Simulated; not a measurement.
# Pt6Zn2, r2SCAN: a self-consistent calculation at fixed positions

Program: an electronic-structure code (development build), plane waves with its own PAW datasets. The cell is a known structure type with other elements put in, at an estimated volume. It was generated, and needn't be a real material.

## Input

Lengths are in Å, energies in eV and positions fractional. Keys for the starting density, mixing and convergence are left out.

```yaml
crystal:
  lattice:
    - [0.0, 0.0, 6.109785]
    - [4.919599, -3.483649, 3.054893]
    - [4.919599, 3.483649, -3.054893]
  atoms:
    - { symbol: Pt, position: [0.5, 0.0, 0.5] }
    - { symbol: Pt, position: [0.0, 0.0, 0.5] }
    - { symbol: Pt, position: [0.5, 0.5, 0.0] }
    - { symbol: Pt, position: [0.0, 0.5, 0.0] }
    - { symbol: Zn, position: [0.5, 0.0, 0.0] }
    - { symbol: Pt, position: [0.5, 0.5, 0.5] }
    - { symbol: Pt, position: [0.0, 0.5, 0.5] }
    - { symbol: Zn, position: [0.0, 0.0, 0.0] }
kpoints:
  mp_grid: { grid: [4, 3, 3], shift: [0.0, 0.0, 0.0] }
magnetization:
  spin_polarized: false
scf:
  occupations: { method: fermi_dirac }
  lower_state_search: "off"
hamiltonian:
  pseudopotentials: { kind: paw }
  xc: r2scan
basis:
  ecutwfc: 500
```

## Result

- Free energy: -81860.0966 eV per cell, -10232.5121 eV per atom (its zero depends on the PAW datasets)
- Energy extrapolated to zero smearing: -81859.9146 eV per cell
- Valence electrons: 132
- k-points at the start of the run: 14
- Spin: not polarised

Electrons near each atom are the smooth valence density's integral over a sphere (radii in Å: Pt 1.40, Zn 1.40). The spheres may overlap, only waves up to 11 Å⁻¹ are summed, and the values aren't ionic charges.

| Atom | Electrons |
|---|---|
| Pt 1 | 16.50 |
| Pt 2 | 16.50 |
| Pt 3 | 16.50 |
| Pt 4 | 16.50 |
| Zn 5 | 10.63 |
| Pt 6 | 16.43 |
| Pt 7 | 16.43 |
| Zn 8 | 10.63 |

Long-wave Fourier components of the smooth valence density, as its integral over the cell times exp(-iG·r), in electrons:

| h k l | d, Å | Re | Im |
|---|---|---|---|
| 0 1 0 | 5.686 | -9.89 | 0.00 |
| 0 0 1 | 5.686 | -9.89 | 0.00 |
| 0 1 1 | 4.920 | -9.22 | 0.00 |
| 0 1 -1 | 3.484 | -6.59 | 0.00 |
| 2 1 -1 | 3.055 | -5.16 | 0.00 |
| 0 1 2 | 2.967 | -4.92 | 0.00 |
| 0 2 1 | 2.967 | -4.92 | 0.00 |
| 0 2 0 | 2.843 | 77.8 | 0.00 |
| 0 0 2 | 2.843 | 77.8 | 0.00 |
| 2 0 -1 | 2.691 | -3.72 | 0.00 |
| 2 1 0 | 2.691 | -3.72 | 0.00 |
| 2 2 -1 | 2.691 | -3.70 | 0.00 |
| 2 1 -2 | 2.691 | -3.70 | 0.00 |
| 2 2 0 | 2.595 | 71.3 | 0.00 |

This state isn't known to be the ground state.
